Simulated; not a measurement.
# Ca2Ag4, a composed functional: a self-consistent calculation at fixed positions

Program: an electronic-structure code (development build), plane waves with its own PAW datasets. The cell is a known structure type with other elements put in, at an estimated volume. It was generated, and needn't be a real material.

## Input

Lengths are in Å, energies in eV and positions fractional. Keys for the starting density, mixing and convergence are left out.

```yaml
crystal:
  lattice:
    - [-2.349685, 3.760861, 4.030609]
    - [4.699369, 0.0, 0.0]
    - [2.349685, 3.760861, -4.030609]
  atoms:
    - { symbol: Ca, position: [0.3, 0.05, 0.2] }
    - { symbol: Ca, position: [0.7, 0.95, 0.8] }
    - { symbol: Ag, position: [0.89, 0.34, 0.21] }
    - { symbol: Ag, position: [0.29, 0.34, 0.61] }
    - { symbol: Ag, position: [0.11, 0.66, 0.79] }
    - { symbol: Ag, position: [0.71, 0.66, 0.39] }
kpoints:
  mp_grid: { grid: [4, 5, 4], shift: [0.5, 0.5, 0.5] }
magnetization:
  spin_polarized: false
scf:
  occupations: { method: fermi_dirac }
  lower_state_search: "off"
hamiltonian:
  pseudopotentials: { kind: paw }
  xc: { exchange: slater, correlation: pbe }
basis:
  ecutwfc: 420
```

## Result

- Free energy: -33123.4965 eV per cell, -5520.5827 eV per atom (its zero depends on the PAW datasets)
- Energy extrapolated to zero smearing: -33123.4708 eV per cell
- Valence electrons: 96
- k-points at the start of the run: 26
- Spin: not polarised

Electrons near each atom are the smooth valence density's integral over a sphere (radii in Å: Ca 1.40, Ag 1.40). The spheres may overlap, only waves up to 11 Å⁻¹ are summed, and the values aren't ionic charges.

| Atom | Electrons |
|---|---|
| Ca 1 | 8.34 |
| Ca 2 | 8.34 |
| Ag 3 | 18.05 |
| Ag 4 | 18.05 |
| Ag 5 | 18.05 |
| Ag 6 | 18.05 |

Long-wave Fourier components of the smooth valence density, as its integral over the cell times exp(-iG·r), in electrons:

| h k l | d, Å | Re | Im |
|---|---|---|---|
| 0 0 1 | 5.500 | -12.4 | 0.00 |
| 1 0 0 | 5.500 | 12.4 | 0.00 |
| 0 1 0 | 4.060 | -19.1 | 0.00 |
| 1 -1 -1 | 4.060 | -19.1 | 0.00 |
| 1 0 -1 | 4.031 | -14.4 | 0.00 |
| 1 0 1 | 3.761 | 33.7 | 0.00 |
| 0 1 -1 | 2.834 | 19.6 | 0.00 |
| 1 1 0 | 2.834 | -19.6 | 0.00 |
| 1 -1 -2 | 2.834 | 19.6 | 0.00 |
| 2 -1 -1 | 2.834 | -19.6 | 0.00 |
| 1 1 1 | 2.759 | -30.2 | 0.00 |
| 1 -1 1 | 2.759 | -30.2 | 0.00 |
| 0 1 2 | 2.759 | -30.2 | 0.00 |
| 2 -1 0 | 2.759 | -30.2 | 0.00 |

This state isn't known to be the ground state.
